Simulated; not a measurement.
# SiMg2, r2SCAN: a self-consistent calculation at fixed positions

Program: an electronic-structure code (development build), plane waves with its own PAW datasets. The cell is a known structure type with other elements put in, at an estimated volume, with no exact symmetry. It was generated, and needn't be a real material.

## Input

Lengths are in Å, energies in eV and positions fractional. Keys for the starting density, mixing and convergence are left out.

```yaml
crystal:
  lattice:
    - [-0.11900913, 3.0963962, 3.09095737]
    - [3.16645486, -0.16560426, 3.13755249]
    - [3.16274994, 3.13928541, -0.16189933]
  atoms:
    - { symbol: Si, position: [0.003261, 0.978819, 0.015139] }
    - { symbol: Mg, position: [0.287917, 0.245411, 0.229513] }
    - { symbol: Mg, position: [0.734187, 0.757982, 0.738523] }
kpoints:
  mp_grid: { grid: [5, 5, 5], shift: [0.5, 0.0, 0.0] }
magnetization:
  spin_polarized: false
scf:
  occupations: { method: fermi_dirac, width: 0.0111 }
  lower_state_search: "off"
hamiltonian:
  pseudopotentials: { kind: paw }
  xc: r2scan
basis:
  ecutwfc: 500
```

## Result

- Free energy: -4492.3326 eV per cell, -1497.4442 eV per atom (its zero depends on the PAW datasets)
- Energy extrapolated to zero smearing: -4492.3326 eV per cell
- Valence electrons: 24
- k-points at the start of the run: 63
- Spin: not polarised

Electrons near each atom are the smooth valence density's integral over a sphere (radii in Å: Si 1.40, Mg 1.40). The spheres may overlap, only waves up to 11 Å⁻¹ are summed, and the values aren't ionic charges.

| Atom | Electrons |
|---|---|
| Si 1 | 3.35 |
| Mg 2 | 8.91 |
| Mg 3 | 8.90 |

Long-wave Fourier components of the smooth valence density, as the integral over the cell of the density times exp(-iG·r), in electrons:

| h k l | d, Å | Re | Im |
|---|---|---|---|
| 0 1 0 | 3.784 | 2.56 | 0.26 |
| 0 0 1 | 3.778 | 2.39 | -0.16 |
| 1 0 0 | 3.709 | -0.71 | 0.15 |
| 1 1 1 | 3.530 | 3.18 | 0.06 |
| 0 1 1 | 3.221 | -13.1 | -1.26 |
| 1 0 1 | 3.194 | -13.0 | -0.61 |
| 1 1 0 | 3.188 | -13.0 | 1.32 |
| 0 1 -1 | 2.335 | 12.7 | -1.34 |
| 1 -1 0 | 2.314 | 12.4 | -0.75 |
| 1 0 -1 | 2.310 | 12.3 | -2.06 |
| 1 2 1 | 2.224 | 12.4 | 0.14 |
| 1 1 2 | 2.224 | 12.3 | 1.46 |
| 2 1 1 | 2.185 | 11.7 | -0.57 |
| 1 -1 1 | 1.978 | -2.16 | -0.07 |

This state isn't known to be the ground state.
